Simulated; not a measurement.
# Hg2La2Cs2Se6, PBE: a self-consistent calculation at fixed positions

Program: an electronic-structure code (development build), plane waves with its own PAW datasets. The cell is strained, with displaced atoms. It was generated, and needn't be a real material.

## Input

Lengths are in Å, energies in eV and positions fractional. Keys for the starting density, mixing and convergence are left out.

```yaml
crystal:
  lattice:
    - [4.490413, 0.040115, -0.03815]
    - [2.173514, -7.896776, 0.192782]
    - [0.098883, 0.307259, -11.55023]
  atoms:
    - { symbol: Hg, position: [0.454252, 0.085085, 0.756342] }
    - { symbol: Hg, position: [0.542815, 0.914621, 0.257897] }
    - { symbol: La, position: [0.000859, 0.987524, 0.995991] }
    - { symbol: La, position: [0.990948, 0.003516, 0.500537] }
    - { symbol: Cs, position: [0.744907, 0.508785, 0.750186] }
    - { symbol: Cs, position: [0.253047, 0.478381, 0.252125] }
    - { symbol: Se, position: [0.377758, 0.251182, 0.94665] }
    - { symbol: Se, position: [0.622877, 0.744409, 0.44511] }
    - { symbol: Se, position: [0.613663, 0.742469, 0.054778] }
    - { symbol: Se, position: [0.372959, 0.25238, 0.550608] }
    - { symbol: Se, position: [0.053524, 0.870013, 0.75447] }
    - { symbol: Se, position: [0.939757, 0.122058, 0.245715] }
kpoints:
  mp_grid: { grid: [4, 3, 2], shift: [0.5, 0.0, 0.5] }
magnetization:
  spin_polarized: false
scf:
  occupations: { method: fermi_dirac }
  lower_state_search: "off"
hamiltonian:
  pseudopotentials: { kind: paw }
  xc: pbe
basis:
  ecutwfc: 420
```

## Result

- Free energy: -84298.5466 eV per cell, -7024.8789 eV per atom (its zero depends on the PAW datasets)
- Energy extrapolated to zero smearing: -84298.5465 eV per cell
- Valence electrons: 176
- k-points at the start of the run: 12
- Spin: not polarised

Electrons near each atom are the smooth valence density's integral over a sphere (radii in Å: Hg 1.40, La 1.40, Cs 1.40, Se 1.40). The spheres may overlap, only waves up to 11 Å⁻¹ are summed, and the values aren't ionic charges.

| Atom | Electrons |
|---|---|
| Hg 1 | 18.59 |
| Hg 2 | 18.60 |
| La 3 | 8.16 |
| La 4 | 8.14 |
| Cs 5 | 6.69 |
| Cs 6 | 6.69 |
| Se 7 | 15.05 |
| Se 8 | 15.02 |
| Se 9 | 15.02 |
| Se 10 | 14.99 |
| Se 11 | 15.04 |
| Se 12 | 15.03 |

Long-wave Fourier components of the smooth valence density, as its integral over the cell times exp(-iG·r), in electrons:

| h k l | d, Å | Re | Im |
|---|---|---|---|
| 0 0 1 | 11.537 | 0.50 | -0.24 |
| 0 1 0 | 7.907 | 54.9 | 0.46 |
| 0 1 -1 | 6.690 | -15.1 | 0.17 |
| 0 1 1 | 6.367 | 15.7 | 0.15 |
| 0 0 2 | 5.768 | -15.0 | 4.07 |
| 0 1 -2 | 4.783 | -22.3 | -3.07 |
| 0 1 2 | 4.547 | -24.2 | 2.49 |
| 1 0 0 | 4.338 | -31.1 | -0.19 |
| 1 1 0 | 4.299 | -29.8 | 0.20 |
| 1 0 1 | 4.102 | 19.7 | 0.06 |
| 1 1 1 | 4.030 | -19.9 | -0.02 |
| 1 1 -1 | 4.027 | 23.3 | 0.23 |
| 1 0 -1 | 4.021 | -19.3 | -1.75 |
| 0 2 0 | 3.954 | -16.1 | -0.13 |

This state isn't known to be the ground state.
